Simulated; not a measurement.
# ZnP2K4, PBE: a self-consistent calculation at fixed positions

Program: an electronic-structure code (development build), plane waves with its own PAW datasets. The cell is strained, with displaced atoms. It was generated, and needn't be a real material.

## Input

Lengths are in Å, energies in eV and positions fractional. Keys for the starting density, mixing and convergence are left out.

```yaml
crystal:
  lattice:
    - [5.586622, -0.029339, -0.042286]
    - [-2.81872, 4.857424, 0.083293]
    - [-0.048016, -3.118263, 8.484775]
  atoms:
    - { symbol: Zn, position: [0.012251, 0.006035, 0.99056] }
    - { symbol: P, position: [0.122861, 0.185132, 0.254847] }
    - { symbol: P, position: [0.905489, 0.8171, 0.738766] }
    - { symbol: K, position: [0.416068, 0.78193, 0.15589] }
    - { symbol: K, position: [0.620992, 0.235026, 0.812603] }
    - { symbol: K, position: [0.201386, 0.402869, 0.624244] }
    - { symbol: K, position: [0.804768, 0.571286, 0.358769] }
kpoints:
  mp_grid: { grid: [4, 4, 2], shift: [0.5, 0.5, 0.0] }
magnetization:
  spin_polarized: false
scf:
  occupations: { method: gaussian, width: 0.2866 }
  lower_state_search: "off"
hamiltonian:
  pseudopotentials: { kind: paw }
  xc: pbe
basis:
  ecutwfc: 420
```

## Result

- Free energy: -10984.3172 eV per cell, -1569.1882 eV per atom (its zero depends on the PAW datasets)
- Energy extrapolated to zero smearing: -10984.3171 eV per cell
- Valence electrons: 58
- k-points at the start of the run: 16
- Spin: not polarised

Electrons near each atom are the smooth valence density's integral over a sphere (radii in Å: Zn 1.40, P 1.39, K 1.40). The spheres may overlap, only waves up to 11 Å⁻¹ are summed, and the values aren't ionic charges.

| Atom | Electrons |
|---|---|
| Zn 1 | 11.49 |
| P 2 | 4.41 |
| P 3 | 4.51 |
| K 4 | 7.85 |
| K 5 | 7.86 |
| K 6 | 7.85 |
| K 7 | 7.85 |

Long-wave Fourier components of the smooth valence density, as its integral over the cell times exp(-iG·r), in electrons:

| h k l | d, Å | Re | Im |
|---|---|---|---|
| 0 0 1 | 8.523 | 7.61 | 0.82 |
| 1 -1 0 | 4.797 | 9.82 | -0.59 |
| 0 1 -1 | 4.735 | 8.69 | 0.55 |
| 1 0 0 | 4.734 | 9.33 | -0.12 |
| 0 1 0 | 4.567 | 3.34 | -1.41 |
| 1 0 -1 | 4.508 | 3.79 | -1.35 |
| 1 -1 1 | 4.504 | 5.15 | 0.70 |
| 0 0 2 | 4.262 | -5.26 | -0.64 |
| 1 -1 -1 | 3.918 | 2.07 | 0.14 |
| 1 0 1 | 3.847 | 0.46 | 0.50 |
| 0 1 -2 | 3.813 | 2.97 | 1.21 |
| 0 1 1 | 3.562 | 26.2 | 2.12 |
| 1 0 -2 | 3.507 | 25.5 | -5.89 |
| 1 -1 2 | 3.478 | 26.4 | 2.48 |

This state isn't known to be the ground state.
